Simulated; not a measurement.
# Mg2Fe4O8, r2SCAN: a self-consistent calculation at fixed positions

Program: an electronic-structure code (development build), plane waves with its own PAW datasets. The cell is a slab in vacuum. It was generated, and needn't be a real material.

## Input

Lengths are in Å, energies in eV and positions fractional. Keys for the starting density, mixing and convergence are left out.

```yaml
crystal:
  lattice:
    - [5.878441, 0.0, 0.0]
    - [2.890086, 5.113405, 0.0]
    - [0.0, 0.0, 20.71796046]
  atoms:
    - { symbol: Mg, position: [0.172759, 0.165902, 0.50192781] }
    - { symbol: Mg, position: [0.475477, 0.511475, 0.55942829] }
    - { symbol: Fe, position: [0.636335, 0.709285, 0.41752407] }
    - { symbol: Fe, position: [0.172598, 0.686956, 0.41054471] }
    - { symbol: Fe, position: [0.800757, 0.864534, 0.5298988] }
    - { symbol: Fe, position: [0.718953, 0.168178, 0.41027205] }
    - { symbol: O, position: [0.620209, 0.694353, 0.58407463] }
    - { symbol: O, position: [0.529518, 0.021123, 0.48262673] }
    - { symbol: O, position: [0.505195, 0.493286, 0.47575453] }
    - { symbol: O, position: [0.030305, 0.503246, 0.46455982] }
    - { symbol: O, position: [0.180006, 0.662963, 0.58612204] }
    - { symbol: O, position: [0.950001, 0.010467, 0.47158988] }
    - { symbol: O, position: [0.661818, 0.180279, 0.58647699] }
    - { symbol: O, position: [0.170911, 0.160389, 0.58972796] }
kpoints:
  mp_grid: { grid: [4, 4, 1], shift: [0.5, 0.5, 0.0] }
magnetization:
  spin_polarized: false
scf:
  occupations: { method: fermi_dirac }
  lower_state_search: "off"
hamiltonian:
  pseudopotentials: { kind: paw }
  xc: r2scan
efield:
  axis: 3
  dipole_correction: true
basis:
  ecutwfc: 500
```

## Result

- Free energy: -26320.5487 eV per cell, -1880.0392 eV per atom (its zero depends on the PAW datasets)
- Energy extrapolated to zero smearing: -26320.1877 eV per cell
- Valence electrons: 132
- k-points at the start of the run: 8
- Spin: not polarised

Electrons near each atom are the smooth valence density's integral over a sphere (radii in Å: Mg 1.40, Fe 1.40, O 0.95). The spheres may overlap, only waves up to 11 Å⁻¹ are summed, and the values aren't ionic charges.

| Atom | Electrons |
|---|---|
| Mg 1 | 10.26 |
| Mg 2 | 12.21 |
| Fe 3 | 15.19 |
| Fe 4 | 15.31 |
| Fe 5 | 16.33 |
| Fe 6 | 15.72 |
| O 7 | 5.44 |
| O 8 | 5.75 |
| O 9 | 5.62 |
| O 10 | 5.60 |
| O 11 | 5.50 |
| O 12 | 5.75 |
| O 13 | 5.45 |
| O 14 | 5.30 |

Long-wave Fourier components of the smooth valence density, as the integral over the cell of the density times exp(-iG·r), in electrons:

| h k l | d, Å | Re | Im |
|---|---|---|---|
| 0 0 1 | 20.718 | -119 | -9.46 |
| 0 0 2 | 10.359 | 84.9 | 15.3 |
| 0 0 3 | 6.906 | -40.6 | -15.8 |
| 0 0 4 | 5.179 | -0.39 | 11.1 |
| 1 0 0 | 5.118 | -7.55 | 16.7 |
| 0 1 0 | 5.113 | 3.32 | 17.1 |
| 1 1 0 | 5.075 | 9.85 | 17.3 |
| 1 0 1 | 4.968 | 11.5 | -16.4 |
| 1 0 -1 | 4.968 | 1.19 | -13.8 |
| 0 1 1 | 4.964 | 1.06 | -14.5 |
| 0 1 -1 | 4.964 | -8.72 | -15.3 |
| 1 1 1 | 4.929 | -3.78 | -19.6 |
| 1 1 -1 | 4.929 | -10.8 | -11.3 |
| 1 0 2 | 4.588 | -11.2 | 13.2 |

This state isn't known to be the ground state. Spin polarisation was switched off, and a magnetic state may lie much lower.
